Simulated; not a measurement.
# Li3Cu2O4, LDA +U: a self-consistent calculation at fixed positions

Program: an electronic-structure code (development build), plane waves with its own PAW datasets. The cell is strained, with displaced atoms. It was generated, and needn't be a real material.

## Input

Lengths are in Å, energies in eV and positions fractional. Keys for the starting density, mixing and convergence are left out.

```yaml
crystal:
  lattice:
    - [-0.014203, 2.755052, -0.039436]
    - [4.81315, -1.402951, -0.04078]
    - [-1.323722, 1.474951, -6.335211]
  atoms:
    - { symbol: Li, position: [0.014901, 0.447024, 0.490024], spin: 0.0 }
    - { symbol: Li, position: [0.384841, 0.588152, 0.885457], spin: 0.0 }
    - { symbol: Li, position: [0.618446, 0.424488, 0.148865], spin: 0.0 }
    - { symbol: Cu, position: [0.161754, 0.014023, 0.680583], spin: 1.0 }
    - { symbol: Cu, position: [0.823433, 0.958245, 0.248962], spin: 1.0 }
    - { symbol: O, position: [0.631196, 0.795839, 0.643668], spin: 0.0 }
    - { symbol: O, position: [0.3816, 0.197648, 0.351597], spin: 0.0 }
    - { symbol: O, position: [0.196812, 0.687899, 0.189752], spin: 0.0 }
    - { symbol: O, position: [0.84213, 0.323413, 0.830675], spin: 0.0 }
kpoints:
  mp_grid: { grid: [7, 4, 3], shift: [0.5, 0.5, 0.0] }
magnetization:
  spin_polarized: true
scf:
  occupations: { method: gaussian, width: 0.0369 }
hamiltonian:
  pseudopotentials: { kind: paw }
  xc: lda
  hubbard:
    projectors: all-electron-ortho-atomic
    sites: [{ species: Cu, l: d, u_eff: 4.35 }]
basis:
  ecutwfc: 420
```

## Result

- Free energy: -15935.2345 eV per cell, -1770.5816 eV per atom (its zero depends on the PAW datasets)
- Energy extrapolated to zero smearing: -15935.2336 eV per cell
- Valence electrons: 71
- k-points at the start of the run: 42
- Spin: collinear
- Total spin moment of the cell: about 1.0 μB

Electrons near each atom are the smooth valence density's integral over a sphere (radii in Å: Li 1.40, Cu 1.40, O 0.95). The spheres may overlap, only waves up to 11 Å⁻¹ are summed, and the values aren't ionic charges. The spin moments are the program's own, from other spheres that don't overlap.

| Atom | Electrons | Spin moment, μB |
|---|---|---|
| Li 1 | 3.59 | 0.00 |
| Li 2 | 4.22 | 0.00 |
| Li 3 | 4.36 | 0.00 |
| Cu 4 | 20.07 | 0.23 |
| Cu 5 | 19.82 | 0.39 |
| O 6 | 5.82 | 0.04 |
| O 7 | 5.73 | 0.08 |
| O 8 | 5.69 | 0.09 |
| O 9 | 5.58 | 0.06 |

Long-wave Fourier components of the smooth valence density, as its integral over the cell times exp(-iG·r), in electrons:

| h k l | d, Å | Re | Im |
|---|---|---|---|
| 0 0 1 | 6.330 | -8.45 | -2.58 |
| 0 1 0 | 4.717 | 25.3 | 2.45 |
| 0 1 -1 | 4.186 | -15.6 | 1.89 |
| 0 1 1 | 3.477 | -6.01 | -0.02 |
| 0 0 2 | 3.165 | -30.9 | -10.4 |
| 0 1 -2 | 2.897 | -34.2 | 7.80 |
| 1 -1 1 | 2.634 | 4.78 | 3.51 |
| 1 0 0 | 2.599 | 10.0 | 0.22 |
| 1 0 1 | 2.571 | 11.8 | 6.30 |
| 1 -1 0 | 2.550 | 12.1 | 0.54 |
| 0 1 2 | 2.422 | -10.9 | -13.9 |
| 0 2 -1 | 2.363 | -5.92 | -0.24 |
| 0 2 0 | 2.359 | 15.8 | 5.15 |
| 1 -1 2 | 2.329 | -15.9 | -8.87 |

This state isn't known to be the ground state.
